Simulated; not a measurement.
# Cs2SbAgCl6, a composed functional: a self-consistent calculation at fixed positions

Program: an electronic-structure code (development build), plane waves with its own PAW datasets. The cell is a slab in vacuum. It was generated, and needn't be a real material.

## Input

Lengths are in Å, energies in eV and positions fractional. Keys for the starting density, mixing and convergence are left out.

```yaml
crystal:
  lattice:
    - [7.602648, 0.0, 0.0]
    - [-3.739586, 12.798306, 0.0]
    - [0.0, 0.0, 19.54290772]
  atoms:
    - { symbol: Cs, position: [0.316407, 0.076501, 0.46880271] }
    - { symbol: Cs, position: [0.986463, 0.350629, 0.55787437] }
    - { symbol: Sb, position: [0.161462, 0.729324, 0.51782778] }
    - { symbol: Ag, position: [0.518853, 0.444072, 0.4349404] }
    - { symbol: Cl, position: [0.465461, 0.357194, 0.56363316] }
    - { symbol: Cl, position: [0.988712, 0.873823, 0.55748964] }
    - { symbol: Cl, position: [0.836423, 0.097987, 0.47892236] }
    - { symbol: Cl, position: [0.330527, 0.562337, 0.49209298] }
    - { symbol: Cl, position: [0.477099, 0.843591, 0.56505961] }
    - { symbol: Cl, position: [0.834725, 0.580295, 0.49259509] }
kpoints:
  mp_grid: { grid: [3, 2, 1], shift: [0.5, 0.0, 0.0] }
magnetization:
  spin_polarized: false
scf:
  occupations: { method: fermi_dirac }
  lower_state_search: "off"
hamiltonian:
  pseudopotentials: { kind: paw }
  xc: { exchange: slater, correlation: pbe }
efield:
  axis: 3
  dipole_correction: true
basis:
  ecutwfc: 420
```

## Result

- Free energy: -30724.7050 eV per cell, -3072.4705 eV per atom (its zero depends on the PAW datasets)
- Energy extrapolated to zero smearing: -30724.6577 eV per cell
- Valence electrons: 94
- k-points at the start of the run: 4
- Spin: not polarised

Electrons near each atom are the smooth valence density's integral over a sphere (radii in Å: Cs 1.40, Sb 1.40, Ag 1.40, Cl 1.28). The spheres may overlap, only waves up to 11 Å⁻¹ are summed, and the values aren't ionic charges.

| Atom | Electrons |
|---|---|
| Cs 1 | 6.65 |
| Cs 2 | 6.66 |
| Sb 3 | 12.66 |
| Ag 4 | 17.76 |
| Cl 5 | 6.07 |
| Cl 6 | 6.02 |
| Cl 7 | 6.07 |
| Cl 8 | 6.07 |
| Cl 9 | 6.03 |
| Cl 10 | 6.06 |

Long-wave Fourier components of the smooth valence density, as its integral over the cell times exp(-iG·r), in electrons:

| h k l | d, Å | Re | Im |
|---|---|---|---|
| 0 0 1 | 19.543 | -88.4 | 2.02 |
| 0 1 0 | 12.798 | -19.1 | 4.55 |
| 0 1 1 | 10.707 | 13.1 | -0.18 |
| 0 1 -1 | 10.707 | 22.2 | -10.0 |
| 0 0 2 | 9.771 | 73.2 | -3.19 |
| 0 1 2 | 7.767 | -5.27 | -2.16 |
| 0 1 -2 | 7.767 | -22.1 | 15.3 |
| 1 0 0 | 7.298 | -8.91 | -11.2 |
| 1 -1 0 | 7.278 | 5.07 | -12.0 |
| 1 0 1 | 6.836 | 9.46 | 18.2 |
| 1 0 -1 | 6.836 | 5.25 | 3.62 |
| 1 -1 1 | 6.821 | -7.32 | 4.17 |
| 1 -1 -1 | 6.821 | -0.35 | 18.3 |
| 0 0 3 | 6.514 | -52.1 | 3.13 |

This state isn't known to be the ground state.
